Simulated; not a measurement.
# Tl4Pd2Sr2, revPBE: a self-consistent calculation at fixed positions

Program: an electronic-structure code (development build), plane waves with its own PAW datasets. The cell is strained, with displaced atoms. It was generated, and needn't be a real material.

## Input

Lengths are in Å, energies in eV and positions fractional. Keys for the starting density, mixing and convergence are left out.

```yaml
crystal:
  lattice:
    - [4.427437, 0.053015, 0.18125]
    - [2.148818, -5.393936, 0.151081]
    - [-0.328475, 0.089498, -8.053015]
  atoms:
    - { symbol: Tl, position: [0.145545, 0.735187, 0.450818] }
    - { symbol: Tl, position: [0.880441, 0.299917, 0.958377] }
    - { symbol: Tl, position: [0.796952, 0.322476, 0.546915] }
    - { symbol: Tl, position: [0.118971, 0.702372, 0.047564] }
    - { symbol: Pd, position: [0.231461, 0.434462, 0.751839] }
    - { symbol: Pd, position: [0.728702, 0.584754, 0.248755] }
    - { symbol: Sr, position: [0.414731, 0.139438, 0.234773] }
    - { symbol: Sr, position: [0.574368, 0.884694, 0.744799] }
kpoints:
  mp_grid: { grid: [4, 4, 3], shift: [0.5, 0.0, 0.0] }
magnetization:
  spin_polarized: false
scf:
  occupations: { method: cold, width: 0.0106 }
  lower_state_search: "off"
hamiltonian:
  pseudopotentials: { kind: paw }
  xc: revpbe
basis:
  ecutwfc: 420
```

## Result

- Free energy: -66875.9374 eV per cell, -8359.4922 eV per atom (its zero depends on the PAW datasets)
- Energy extrapolated to zero smearing: -66875.9374 eV per cell
- Valence electrons: 108
- k-points at the start of the run: 24
- Spin: not polarised

Electrons near each atom are the smooth valence density's integral over a sphere (radii in Å: Tl 1.40, Pd 1.40, Sr 1.40). The spheres may overlap, only waves up to 11 Å⁻¹ are summed, and the values aren't ionic charges.

| Atom | Electrons |
|---|---|
| Tl 1 | 11.40 |
| Tl 2 | 11.45 |
| Tl 3 | 11.41 |
| Tl 4 | 11.44 |
| Pd 5 | 17.38 |
| Pd 6 | 17.38 |
| Sr 7 | 8.10 |
| Sr 8 | 8.09 |

Long-wave Fourier components of the smooth valence density, as its integral over the cell times exp(-iG·r), in electrons:

| h k l | d, Å | Re | Im |
|---|---|---|---|
| 0 0 1 | 8.031 | 1.00 | -0.55 |
| 0 1 0 | 5.418 | -29.4 | 1.96 |
| 0 1 -1 | 4.542 | -15.0 | -0.61 |
| 0 1 1 | 4.443 | 13.6 | -2.50 |
| 1 0 0 | 4.126 | 10.3 | 1.12 |
| 1 1 0 | 4.053 | -3.49 | -0.37 |
| 0 0 2 | 4.016 | -10.4 | -1.84 |
| 1 0 -1 | 3.775 | -9.42 | -3.82 |
| 1 1 -1 | 3.748 | 7.80 | 2.16 |
| 1 0 1 | 3.573 | 17.8 | 0.42 |
| 1 1 1 | 3.502 | -17.9 | -1.72 |
| 0 1 -2 | 3.263 | 8.84 | -1.20 |
| 0 1 2 | 3.190 | 7.26 | -0.07 |
| 1 1 -2 | 2.981 | 31.3 | -0.95 |

This state isn't known to be the ground state.
